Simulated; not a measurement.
# Pd2Cu2Se9K2, a composed functional +U: a self-consistent calculation at fixed positions

Program: an electronic-structure code (development build), plane waves with its own PAW datasets. The cell is a crystal's, with a point defect. It was generated, and needn't be a real material.

## Input

Lengths are in Å, energies in eV and positions fractional. Keys for the starting density, mixing and convergence are left out.

```yaml
crystal:
  lattice:
    - [6.200629, -0.105972, 0.071854]
    - [-0.125338, 7.149389, -0.183154]
    - [-1.821149, -0.185324, 8.778444]
  atoms:
    - { symbol: Pd, position: [0.504389, 0.006074, 0.504601] }
    - { symbol: Pd, position: [0.492784, 0.498686, 0.506114] }
    - { symbol: Cu, position: [0.130614, 0.281776, 0.607143] }
    - { symbol: Cu, position: [0.877706, 0.751646, 0.381771] }
    - { symbol: Se, position: [0.705152, 0.256293, 0.6313] }
    - { symbol: Se, position: [0.270531, 0.787801, 0.381222] }
    - { symbol: Se, position: [0.712515, 0.241512, 0.888543] }
    - { symbol: Se, position: [0.026552, 0.730574, 0.66274] }
    - { symbol: Se, position: [0.973944, 0.261464, 0.322776] }
    - { symbol: Se, position: [0.305387, 0.01871, 0.715701] }
    - { symbol: Se, position: [0.695803, 0.466962, 0.274547] }
    - { symbol: Se, position: [0.702615, 0.054962, 0.297996] }
    - { symbol: Se, position: [0.333455, 0.508253, 0.751924] }
    - { symbol: K, position: [0.268624, 0.23739, 0.034541] }
    - { symbol: K, position: [0.761882, 0.759376, 0.929523] }
kpoints:
  mp_grid: { grid: [3, 3, 2], shift: [0.0, 0.5, 0.5] }
magnetization:
  spin_polarized: true
scf:
  occupations: { method: cold, width: 0.0677 }
hamiltonian:
  pseudopotentials: { kind: paw }
  xc:
    exchange: { pbe: { weight: 1.0, kappa: 0.704, mu: 0.1096 } }
    correlation: { pbe: 1.0 }
  hubbard:
    projectors: all-electron-ortho-atomic
    sites:
      - { species: Cu, l: d, u_eff: 5.67 }
      - { species: Pd, l: d, u_eff: 0.52 }
basis:
  ecutwfc: 420
```

## Result

- Free energy: -78630.8484 eV per cell, -5242.0566 eV per atom (its zero depends on the PAW datasets)
- Energy extrapolated to zero smearing: -78630.8484 eV per cell
- Valence electrons: 236
- k-points at the start of the run: 9
- Spin: collinear, with every site's spin moment under 0.01 μB

Electrons near each atom are the smooth valence density's integral over a sphere (radii in Å: Pd 1.40, Cu 1.40, Se 1.40, K 1.40). The spheres may overlap, only waves up to 11 Å⁻¹ are summed, and the values aren't ionic charges.

| Atom | Electrons |
|---|---|
| Pd 1 | 17.72 |
| Pd 2 | 17.24 |
| Cu 3 | 18.73 |
| Cu 4 | 18.60 |
| Se 5 | 15.32 |
| Se 6 | 15.20 |
| Se 7 | 14.98 |
| Se 8 | 14.86 |
| Se 9 | 15.25 |
| Se 10 | 14.98 |
| Se 11 | 15.08 |
| Se 12 | 15.27 |
| Se 13 | 15.03 |
| K 14 | 7.82 |
| K 15 | 7.80 |

Long-wave Fourier components of the smooth valence density, as its integral over the cell times exp(-iG·r), in electrons:

| h k l | d, Å | Re | Im |
|---|---|---|---|
| 0 0 1 | 8.791 | -80.9 | 12.4 |
| 0 1 0 | 7.140 | -2.13 | -24.5 |
| 1 0 0 | 6.082 | -9.72 | 13.9 |
| 0 1 -1 | 5.682 | -17.2 | -5.08 |
| 1 0 -1 | 5.525 | -34.8 | 18.5 |
| 0 1 1 | 5.412 | 14.0 | -14.0 |
| 1 -1 0 | 4.733 | -14.4 | -11.0 |
| 1 0 1 | 4.603 | 39.4 | 0.34 |
| 1 1 0 | 4.533 | 9.56 | 9.73 |
| 0 0 2 | 4.395 | -16.0 | 18.8 |
| 1 -1 -1 | 4.388 | 3.22 | 1.54 |
| 1 1 -1 | 4.352 | 14.0 | 0.61 |
| 1 -1 1 | 3.977 | 15.7 | 0.65 |
| 1 0 -2 | 3.942 | 15.3 | -2.63 |

This state isn't known to be the ground state.
